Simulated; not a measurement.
# Zr8O8S7, PBE: a self-consistent calculation at fixed positions

Program: an electronic-structure code (development build), plane waves with its own PAW datasets. The cell is a crystal's, with a point defect. It was generated, and needn't be a real material.

## Input

Lengths are in Å, energies in eV and positions fractional. Keys for the starting density, mixing and convergence are left out.

```yaml
crystal:
  lattice:
    - [5.853777, -0.154691, -5.473146]
    - [-0.052095, 5.578945, 0.102596]
    - [5.882571, 0.0505, 5.50194]
  atoms:
    - { symbol: Zr, position: [0.992716, 0.307875, 0.307093] }
    - { symbol: Zr, position: [0.507266, 0.317064, 0.805691] }
    - { symbol: Zr, position: [0.192174, 0.696354, 0.000816] }
    - { symbol: Zr, position: [0.690536, 0.693167, 0.501558] }
    - { symbol: Zr, position: [0.059944, 0.197388, 0.74684] }
    - { symbol: Zr, position: [0.554526, 0.199988, 0.249616] }
    - { symbol: Zr, position: [0.247624, 0.80824, 0.439369] }
    - { symbol: Zr, position: [0.750627, 0.807045, 0.942377] }
    - { symbol: O, position: [0.990859, 0.926007, 0.927525] }
    - { symbol: O, position: [0.505758, 0.922801, 0.42909] }
    - { symbol: O, position: [0.072845, 0.064779, 0.494665] }
    - { symbol: O, position: [0.571584, 0.068907, 0.998663] }
    - { symbol: O, position: [0.170697, 0.564637, 0.248581] }
    - { symbol: O, position: [0.674667, 0.571537, 0.748699] }
    - { symbol: O, position: [0.241007, 0.425667, 0.82043] }
    - { symbol: O, position: [0.751865, 0.426107, 0.323845] }
    - { symbol: S, position: [0.999438, 0.575356, 0.565989] }
    - { symbol: S, position: [0.49753, 0.566559, 0.078] }
    - { symbol: S, position: [0.425915, 0.427834, 0.501001] }
    - { symbol: S, position: [0.928918, 0.433888, 0.997146] }
    - { symbol: S, position: [0.321471, 0.930813, 0.748445] }
    - { symbol: S, position: [0.823479, 0.927946, 0.250675] }
    - { symbol: S, position: [0.253549, 0.077294, 0.18033] }
kpoints:
  mp_grid: { grid: [3, 3, 3], shift: [0.0, 0.0, 0.0] }
magnetization:
  spin_polarized: false
scf:
  occupations: { method: fermi_dirac }
  lower_state_search: "off"
hamiltonian:
  pseudopotentials: { kind: paw }
  xc: pbe
basis:
  ecutwfc: 420
```

## Result

- Free energy: -44359.0843 eV per cell, -1928.6558 eV per atom (its zero depends on the PAW datasets)
- Energy extrapolated to zero smearing: -44359.0731 eV per cell
- Valence electrons: 186
- k-points at the start of the run: 14
- Spin: not polarised

Electrons near each atom are the smooth valence density's integral over a sphere (radii in Å: Zr 1.40, O 0.95, S 1.32). The spheres may overlap, only waves up to 11 Å⁻¹ are summed, and the values aren't ionic charges.

| Atom | Electrons |
|---|---|
| Zr 1 | 10.31 |
| Zr 2 | 10.20 |
| Zr 3 | 10.14 |
| Zr 4 | 10.18 |
| Zr 5 | 10.18 |
| Zr 6 | 10.19 |
| Zr 7 | 10.20 |
| Zr 8 | 10.22 |
| O 9 | 5.76 |
| O 10 | 5.75 |
| O 11 | 5.73 |
| O 12 | 5.72 |
| O 13 | 5.78 |
| O 14 | 5.81 |
| O 15 | 5.74 |
| O 16 | 5.77 |
| S 17 | 5.58 |
| S 18 | 5.56 |
| S 19 | 5.55 |
| S 20 | 5.55 |
| S 21 | 5.54 |
| S 22 | 5.56 |
| S 23 | 5.56 |

Long-wave Fourier components of the smooth valence density, as the integral over the cell of the density times exp(-iG·r), in electrons:

| h k l | d, Å | Re | Im |
|---|---|---|---|
| 0 0 1 | 8.036 | 1.72 | -5.26 |
| 1 0 0 | 7.991 | 0.48 | -4.37 |
| 1 0 1 | 5.867 | 4.02 | 1.95 |
| 0 1 0 | 5.575 | -5.32 | 2.18 |
| 1 0 -1 | 5.485 | -3.78 | 2.53 |
| 1 -1 0 | 4.660 | 2.24 | -4.26 |
| 0 1 1 | 4.612 | -0.45 | -4.29 |
| 0 1 -1 | 4.550 | 3.46 | 2.75 |
| 1 1 0 | 4.490 | -1.77 | -3.58 |
| 1 -1 1 | 4.079 | 1.49 | 27.3 |
| 0 0 2 | 4.018 | 1.95 | 27.2 |
| 1 1 1 | 4.005 | 3.50 | 24.2 |
| 2 0 0 | 3.996 | 4.44 | -24.8 |
| 1 -1 -1 | 3.985 | -3.31 | -24.0 |

This state isn't known to be the ground state.
